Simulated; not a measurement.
# Yb2S6La2, revPBE: a self-consistent calculation at fixed positions

Program: an electronic-structure code (development build), plane waves with its own PAW datasets. The cell is strained, with displaced atoms. It was generated, and needn't be a real material.

## Input

Lengths are in Å, energies in eV and positions fractional. Keys for the starting density, mixing and convergence are left out.

```yaml
crystal:
  lattice:
    - [4.090074, 0.058168, -0.050325]
    - [1.951407, -6.460306, -0.058667]
    - [0.122023, -0.050468, -9.191334]
  atoms:
    - { symbol: Yb, position: [0.009472, 0.993737, 0.997906] }
    - { symbol: Yb, position: [0.966207, 0.007115, 0.50634] }
    - { symbol: S, position: [0.372553, 0.27402, 0.948833] }
    - { symbol: S, position: [0.632454, 0.717652, 0.443244] }
    - { symbol: S, position: [0.612342, 0.720101, 0.047174] }
    - { symbol: S, position: [0.345549, 0.291121, 0.554319] }
    - { symbol: S, position: [0.073411, 0.840369, 0.75197] }
    - { symbol: S, position: [0.91983, 0.163841, 0.254038] }
    - { symbol: La, position: [0.75669, 0.490649, 0.756755] }
    - { symbol: La, position: [0.243217, 0.50992, 0.257491] }
kpoints:
  mp_grid: { grid: [5, 3, 2], shift: [0.5, 0.0, 0.0] }
magnetization:
  spin_polarized: false
scf:
  occupations: { method: gaussian, width: 0.0332 }
  lower_state_search: "off"
hamiltonian:
  pseudopotentials: { kind: paw }
  xc: revpbe
basis:
  ecutwfc: 420
```

## Result

- Free energy: -45566.9770 eV per cell, -4556.6977 eV per atom (its zero depends on the PAW datasets)
- Energy extrapolated to zero smearing: -45566.9734 eV per cell
- Valence electrons: 106
- k-points at the start of the run: 16
- Spin: not polarised

Electrons near each atom are the smooth valence density's integral over a sphere (radii in Å: Yb 1.40, S 1.32, La 1.40). The spheres may overlap, only waves up to 11 Å⁻¹ are summed, and the values aren't ionic charges.

| Atom | Electrons |
|---|---|
| Yb 1 | 22.10 |
| Yb 2 | 22.09 |
| S 3 | 5.34 |
| S 4 | 5.33 |
| S 5 | 5.36 |
| S 6 | 5.35 |
| S 7 | 5.46 |
| S 8 | 5.41 |
| La 9 | 8.09 |
| La 10 | 8.09 |

Long-wave Fourier components of the smooth valence density, as its integral over the cell times exp(-iG·r), in electrons:

| h k l | d, Å | Re | Im |
|---|---|---|---|
| 0 0 1 | 9.189 | 0.04 | 1.25 |
| 0 1 0 | 6.487 | 27.7 | -0.13 |
| 0 1 1 | 5.328 | -0.64 | 2.99 |
| 0 1 -1 | 5.272 | 1.73 | 0.66 |
| 0 0 2 | 4.594 | 31.2 | 0.79 |
| 1 0 0 | 3.932 | 33.8 | 2.38 |
| 1 1 0 | 3.867 | 34.6 | 2.30 |
| 0 1 2 | 3.769 | 40.9 | -1.66 |
| 0 1 -2 | 3.730 | 41.5 | 1.63 |
| 1 0 1 | 3.643 | -4.44 | -3.21 |
| 1 1 1 | 3.600 | 3.65 | -3.20 |
| 1 0 -1 | 3.587 | 3.39 | -5.57 |
| 1 1 -1 | 3.529 | -2.26 | -4.54 |
| 0 2 0 | 3.244 | 29.3 | -0.04 |

This state isn't known to be the ground state.
